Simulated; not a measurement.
# CdSnNa2S4, a composed functional: a self-consistent calculation at fixed positions

Program: an electronic-structure code (development build), plane waves with its own PAW datasets. The cell is disordered. It was generated, and needn't be a real material.

## Input

Lengths are in Å, energies in eV and positions fractional. Keys for the starting density, mixing and convergence are left out.

```yaml
crystal:
  lattice:
    - [5.93212, 0.293164, 1.598424]
    - [0.100875, 5.462263, 0.761203]
    - [0.290801, 0.924924, 6.519415]
  atoms:
    - { symbol: Cd, position: [0.609988, 0.681282, 0.851404] }
    - { symbol: Sn, position: [0.006087, 0.28511, 0.829797] }
    - { symbol: Na, position: [0.854763, 0.947692, 0.330393] }
    - { symbol: Na, position: [0.472076, 0.48879, 0.449027] }
    - { symbol: S, position: [0.02198, 0.411431, 0.37999] }
    - { symbol: S, position: [0.112661, 0.764737, 0.854833] }
    - { symbol: S, position: [0.523444, 0.160492, 0.943166] }
    - { symbol: S, position: [0.31711, 0.035187, 0.366363] }
kpoints:
  mp_grid: { grid: [3, 4, 3], shift: [0.5, 0.5, 0.0] }
magnetization:
  spin_polarized: false
scf:
  occupations: { method: fermi_dirac }
  lower_state_search: "off"
hamiltonian:
  pseudopotentials: { kind: paw }
  xc:
    exchange: { pbe: { weight: 1.0, kappa: 0.918, mu: 0.1233 } }
    correlation: pbe
basis:
  ecutwfc: 420
```

## Result

- Free energy: -20595.7801 eV per cell, -2574.4725 eV per atom (its zero depends on the PAW datasets)
- Energy extrapolated to zero smearing: -20595.7298 eV per cell
- Valence electrons: 76
- k-points at the start of the run: 18
- Spin: not polarised

Electrons near each atom are the smooth valence density's integral over a sphere (radii in Å: Cd 1.40, Sn 1.40, Na 1.40, S 1.32). The spheres may overlap, only waves up to 11 Å⁻¹ are summed, and the values aren't ionic charges.

| Atom | Electrons |
|---|---|
| Cd 1 | 18.55 |
| Sn 2 | 12.02 |
| Na 3 | 8.20 |
| Na 4 | 8.19 |
| S 5 | 5.06 |
| S 6 | 5.04 |
| S 7 | 5.04 |
| S 8 | 4.97 |

Long-wave Fourier components of the smooth valence density, as the integral over the cell of the density times exp(-iG·r), in electrons:

| h k l | d, Å | Re | Im |
|---|---|---|---|
| 0 0 1 | 6.060 | 5.47 | 13.7 |
| 1 0 0 | 5.854 | -3.04 | 8.15 |
| 0 1 0 | 5.301 | -6.66 | 3.92 |
| 1 0 1 | 5.001 | -6.39 | 3.39 |
| 0 1 1 | 4.628 | -4.59 | -6.28 |
| 1 1 1 | 4.141 | 13.6 | -14.7 |
| 1 1 0 | 3.964 | -1.50 | -14.3 |
| 1 -1 0 | 3.895 | 17.2 | 14.0 |
| 1 0 -1 | 3.705 | 3.04 | 8.71 |
| 0 1 -1 | 3.559 | 5.08 | 14.2 |
| 1 -1 1 | 3.282 | -10.1 | 4.03 |
| 1 -1 -1 | 3.272 | 3.89 | 0.43 |
| 1 0 2 | 3.082 | -18.6 | -6.92 |
| 1 1 2 | 3.051 | 17.6 | 5.32 |

This state isn't known to be the ground state.
